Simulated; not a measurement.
# Gd2Ir4, a composed functional +U: a self-consistent calculation at fixed positions

Program: an electronic-structure code (development build), plane waves with its own PAW datasets. The cell is a known structure type with other elements put in, at an estimated volume. It was generated, and needn't be a real material.

## Input

Lengths are in Å, energies in eV and positions fractional. Keys for the starting density, mixing and convergence are left out.

```yaml
crystal:
  lattice:
    - [0.0, 3.824137, 3.824137]
    - [3.824137, 0.0, 3.824137]
    - [3.824137, 3.824137, 0.0]
  atoms:
    - { symbol: Gd, position: [0.0, 0.0, 0.0] }
    - { symbol: Gd, position: [0.25, 0.25, 0.25] }
    - { symbol: Ir, position: [0.625, 0.625, 0.625] }
    - { symbol: Ir, position: [0.125, 0.625, 0.625] }
    - { symbol: Ir, position: [0.625, 0.625, 0.125] }
    - { symbol: Ir, position: [0.625, 0.125, 0.625] }
kpoints:
  mp_grid: { grid: [4, 4, 4], shift: [0.0, 0.0, 0.0] }
magnetization:
  spin_polarized: false
scf:
  occupations: { method: fermi_dirac, width: 0.0103 }
hamiltonian:
  pseudopotentials: { kind: paw }
  xc: { exchange: r2scan, correlation: pbesol }
  hubbard:
    projectors: all-electron-ortho-atomic
    sites:
      - { species: Gd, l: f, u_eff: 5.5 }
      - { species: Ir, l: d, u_eff: 2.42 }
basis:
  ecutwfc: 500
```

## Result

- Free energy: -66541.6954 eV per cell, -11090.2826 eV per atom (its zero depends on the PAW datasets)
- Energy extrapolated to zero smearing: -66541.6946 eV per cell
- Valence electrons: 104
- k-points at the start of the run: 36 (the crystal's symmetry wasn't imposed)
- Spin: not polarised

Electrons near each atom are the smooth valence density's integral over a sphere (radii in Å: Gd 1.40, Ir 1.40). The spheres may overlap, only waves up to 11 Å⁻¹ are summed, and the values aren't ionic charges.

| Atom | Electrons |
|---|---|
| Gd 1 | 16.01 |
| Gd 2 | 16.01 |
| Ir 3 | 16.14 |
| Ir 4 | 16.14 |
| Ir 5 | 16.14 |
| Ir 6 | 16.14 |

Eigenvalues of the Hubbard occupation matrices (for one spin):

- Gd 1 4f: 0.00 0.00 0.00 0.96 0.97 0.97 0.99
- Gd 2 4f: 0.00 0.00 0.00 0.96 0.97 0.97 0.99
- Ir 3 5d: 0.70 0.71 0.84 0.89 0.89
- Ir 4 5d: 0.70 0.71 0.84 0.89 0.89
- Ir 5 5d: 0.71 0.71 0.84 0.89 0.89
- Ir 6 5d: 0.70 0.71 0.84 0.89 0.89

Long-wave Fourier components of the smooth valence density, as its integral over the cell times exp(-iG·r), in electrons:

| h k l | d, Å | Re | Im |
|---|---|---|---|
| 0 1 0 | 4.416 | -5.00 | 5.00 |
| 1 0 0 | 4.416 | -5.00 | 5.00 |
| 1 1 1 | 4.416 | -5.00 | -5.00 |
| 0 0 1 | 4.416 | -4.99 | 4.99 |
| 1 1 2 | 2.704 | 19.2 | 0.00 |
| 1 -1 0 | 2.704 | 19.2 | 0.00 |
| 0 1 -1 | 2.704 | 19.2 | 0.00 |
| 1 0 -1 | 2.704 | 19.2 | 0.00 |
| 1 2 1 | 2.704 | 19.2 | 0.00 |
| 2 1 1 | 2.704 | 19.2 | 0.00 |
| 0 1 2 | 2.306 | 18.5 | 18.5 |
| 0 2 1 | 2.306 | 18.5 | 18.5 |
| 1 0 2 | 2.306 | 18.5 | 18.5 |
| 1 2 0 | 2.306 | 18.5 | 18.5 |

This state isn't known to be the ground state.
